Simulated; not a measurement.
# Sb2Cd2Br2S4, a composed functional: a self-consistent calculation at fixed positions

Program: an electronic-structure code (development build), plane waves with its own PAW datasets. The cell is strained, with displaced atoms. It was generated, and needn't be a real material.

## Input

Lengths are in Å, energies in eV and positions fractional. Keys for the starting density, mixing and convergence are left out.

```yaml
crystal:
  lattice:
    - [0.000855, 3.794428, 0.003256]
    - [6.209603, -1.895807, -0.002315]
    - [0.180684, -0.00796, -9.31186]
  atoms:
    - { symbol: Sb, position: [0.296214, 0.549602, 0.312148] }
    - { symbol: Sb, position: [0.720357, 0.432427, 0.681816] }
    - { symbol: Cd, position: [0.955845, 0.998893, 0.992123] }
    - { symbol: Cd, position: [0.020356, 0.995227, 0.499461] }
    - { symbol: Br, position: [0.348771, 0.716296, 0.918494] }
    - { symbol: Br, position: [0.641744, 0.303062, 0.06954] }
    - { symbol: S, position: [0.307628, 0.690146, 0.546895] }
    - { symbol: S, position: [0.75981, 0.332028, 0.462862] }
    - { symbol: S, position: [0.914083, 0.823223, 0.239331] }
    - { symbol: S, position: [0.069704, 0.146729, 0.768179] }
kpoints:
  mp_grid: { grid: [3, 2, 1], shift: [0, 0, 0] }
magnetization:
  spin_polarized: false
scf:
  occupations: { method: fermi_dirac }
hamiltonian:
  pseudopotentials: { kind: paw }
  xc:
    exchange: hjs_pbesol
    correlation: pbesol
    exx: { coeff: 0.173, omega: 0.207 }
basis:
  ecutwfc: 420
```

## Result

The hybrid ran on the mesh above. Its free energy and density were then corrected to a 5×3×2 mesh, by adding the change that a PBEsol run showed between the two meshes.

- Free energy: -38301.9649 eV per cell, -3830.1965 eV per atom (its zero depends on the PAW datasets)
- Valence electrons: 108
- k-points at the start of the run: 4
- Spin: not polarised

Electrons near each atom are the smooth valence density's integral over a sphere (radii in Å: Sb 1.40, Cd 1.40, Br 1.40, S 1.32). The spheres may overlap, only waves up to 11 Å⁻¹ are summed, and the values aren't ionic charges.

| Atom | Electrons |
|---|---|
| Sb 1 | 13.06 |
| Sb 2 | 13.17 |
| Cd 3 | 18.90 |
| Cd 4 | 18.66 |
| Br 5 | 6.14 |
| Br 6 | 6.10 |
| S 7 | 5.49 |
| S 8 | 5.67 |
| S 9 | 5.33 |
| S 10 | 5.40 |

Long-wave Fourier components of the smooth valence density, as the integral over the cell of the density times exp(-iG·r), in electrons:

| h k l | d, Å | Re | Im |
|---|---|---|---|
| 0 0 1 | 9.312 | -9.26 | 1.42 |
| 0 1 0 | 6.209 | 9.79 | 0.29 |
| 0 1 1 | 5.213 | 19.4 | 2.22 |
| 0 1 -1 | 5.120 | 1.76 | -2.46 |
| 0 0 2 | 4.656 | 22.0 | 1.53 |
| 0 1 2 | 3.760 | 28.4 | 2.62 |
| 0 1 -2 | 3.691 | 42.9 | -1.94 |
| 1 0 0 | 3.629 | 24.9 | 2.86 |
| 1 -1 0 | 3.628 | 22.3 | 2.04 |
| 1 -1 -1 | 3.389 | -8.18 | 6.77 |
| 1 0 1 | 3.386 | -11.4 | 6.32 |
| 1 0 -1 | 3.377 | 9.22 | 3.77 |
| 1 -1 1 | 3.372 | 12.9 | 3.80 |
| 0 2 0 | 3.104 | 29.7 | 3.20 |

This state isn't known to be the ground state.
